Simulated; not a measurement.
# MoO2, r2SCAN: a self-consistent calculation at fixed positions

Program: an electronic-structure code (development build), plane waves with its own PAW datasets. The system is an isolated atom, molecule or cluster in a periodic box.

## Input

Lengths are in Å, energies in eV and positions fractional. Keys for the starting density, mixing and convergence are left out.

```yaml
crystal:
  lattice:
    - [10.154622, 0.0, 0.0]
    - [0.0, 8.396995, 0.0]
    - [0.0, 0.0, 8.688113]
  atoms:
    - { symbol: Mo, position: [0.50115807, 0.553214753, 0.431814488], spin: 2 }
    - { symbol: O, position: [0.369452764, 0.446785247, 0.524482212] }
    - { symbol: O, position: [0.630547236, 0.542157158, 0.568185512] }
kpoints:
  mp_grid: { grid: [1, 1, 1], shift: [0.0, 0.0, 0.0] }
magnetization:
  spin_polarized: true
scf:
  occupations: { method: gaussian, width: 0.0409 }
hamiltonian:
  pseudopotentials: { kind: paw }
  xc: r2scan
basis:
  ecutwfc: 500
```

## Result

- Free energy: -6099.8824 eV per cell, -2033.2941 eV per atom (its zero depends on the PAW datasets)
- Energy extrapolated to zero smearing: -6099.8824 eV per cell
- Valence electrons: 26
- k-points at the start of the run: 1
- Spin: collinear
- Total spin moment of the cell: about 2.0 μB

Electrons near each atom are the smooth valence density's integral over a sphere (radii in Å: Mo 1.40, O 0.95). The spheres may overlap, only waves up to 11 Å⁻¹ are summed, and the values aren't ionic charges. The spin moments are the program's own, from other spheres that don't overlap.

| Atom | Electrons | Spin moment, μB |
|---|---|---|
| Mo 1 | 13.12 | 0.67 |
| O 2 | 5.57 | -0.04 |
| O 3 | 5.60 | -0.04 |

Long-wave Fourier components of the smooth valence density, as its integral over the cell times exp(-iG·r), in electrons:

| h k l | d, Å | Re | Im |
|---|---|---|---|
| 1 0 0 | 10.155 | -20.9 | 0.08 |
| 0 0 1 | 8.688 | -22.8 | -1.55 |
| 0 1 0 | 8.397 | -23.1 | 3.52 |
| 1 0 1 | 6.602 | 17.2 | 2.75 |
| 1 0 -1 | 6.602 | 19.3 | -2.19 |
| 1 1 0 | 6.471 | 16.0 | -3.64 |
| 1 -1 0 | 6.471 | 21.1 | 3.28 |
| 0 1 1 | 6.038 | 21.4 | -1.67 |
| 0 1 -1 | 6.038 | 19.2 | -4.13 |
| 1 1 1 | 5.190 | -14.1 | -0.02 |
| 1 1 -1 | 5.190 | -13.7 | 5.47 |
| 1 -1 1 | 5.190 | -16.4 | -4.50 |
| 1 -1 -1 | 5.190 | -20.7 | -1.63 |
| 2 0 0 | 5.077 | 9.89 | -0.15 |

This state isn't known to be the ground state.
